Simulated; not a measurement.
# S2KNi2Se, PBEsol +U: a self-consistent calculation at fixed positions

Program: an electronic-structure code (development build), plane waves with its own PAW datasets. The cell is a crystal's, with a point defect. It was generated, and needn't be a real material.

## Input

Lengths are in Å, energies in eV and positions fractional. Keys for the starting density, mixing and convergence are left out.

```yaml
crystal:
  lattice:
    - [-0.045314, 4.253697, 0.013664]
    - [4.017109, -0.045314, -0.084109]
    - [2.128213, 2.081071, -6.860337]
  atoms:
    - { symbol: S, position: [0.354587, 0.353215, 0.280974] }
    - { symbol: S, position: [0.633647, 0.632322, 0.728431] }
    - { symbol: K, position: [0.999488, 0.005705, 0.004553] }
    - { symbol: Ni, position: [0.751962, 0.254607, 0.497041], spin: 2, spin_axis: [0.91637, -0.33613, -0.21744] }
    - { symbol: Ni, position: [0.259264, 0.753251, 0.497282], spin: 2, spin_axis: [-0.00898, -0.69358, -0.72033] }
    - { symbol: Se, position: [0.126169, 0.194901, 0.591373] }
kpoints:
  mp_grid: { grid: [5, 5, 3], shift: [0.0, 0.0, 0.5] }
magnetization:
  noncollinear: true
  spin_orbit: false
scf:
  occupations: { method: fermi_dirac }
hamiltonian:
  pseudopotentials: { kind: paw }
  xc: pbesol
  hubbard:
    projectors: all-electron-ortho-atomic
    sites: [{ species: Ni, l: d, u: 7.55, j: 0.57 }]
total_charge: 1
basis:
  ecutwfc: 420
```

## Result

- Free energy: -20321.9512 eV per cell, -3386.9919 eV per atom (its zero depends on the PAW datasets)
- Energy extrapolated to zero smearing: -20321.9458 eV per cell
- Valence electrons: 72
- k-points at the start of the run: 75
- Spin: spinor wavefunctions, with every site's spin moment under 0.01 μB

Electrons near each atom are the smooth valence density's integral over a sphere (radii in Å: S 1.32, K 1.40, Ni 1.38, Se 1.40). The spheres may overlap, only waves up to 11 Å⁻¹ are summed, and the values aren't ionic charges.

| Atom | Electrons |
|---|---|
| S 1 | 5.32 |
| S 2 | 5.06 |
| K 3 | 7.80 |
| Ni 4 | 18.19 |
| Ni 5 | 18.05 |
| Se 6 | 16.17 |

Eigenvalues of the Hubbard occupation matrices (spin and orbital together):

- Ni 4 3d: 0.71 0.71 0.94 0.94 0.96 0.96 0.96 0.96 0.97 0.97
- Ni 5 3d: 0.81 0.81 0.83 0.83 0.96 0.96 0.96 0.96 0.98 0.98

Long-wave Fourier components of the smooth valence density, as its integral over the cell times exp(-iG·r), in electrons:

| h k l | d, Å | Re | Im |
|---|---|---|---|
| 0 0 1 | 6.821 | -40.0 | 7.21 |
| 1 0 0 | 4.067 | 9.63 | -9.07 |
| 1 0 1 | 4.053 | -0.49 | 12.0 |
| 0 1 1 | 3.895 | 4.29 | 11.5 |
| 0 1 0 | 3.808 | 5.56 | -11.8 |
| 0 0 2 | 3.410 | 33.2 | -9.55 |
| 1 0 -1 | 3.115 | -0.34 | 2.86 |
| 1 0 2 | 3.097 | 5.14 | -10.6 |
| 0 1 2 | 3.073 | 1.70 | -8.14 |
| 1 -1 0 | 2.951 | -7.60 | 4.95 |
| 0 1 -1 | 2.949 | 0.81 | 6.75 |
| 1 1 1 | 2.888 | -8.33 | 6.62 |
| 1 -1 -1 | 2.744 | 24.6 | -9.05 |
| 1 1 2 | 2.684 | 19.8 | -0.90 |

This state isn't known to be the ground state.
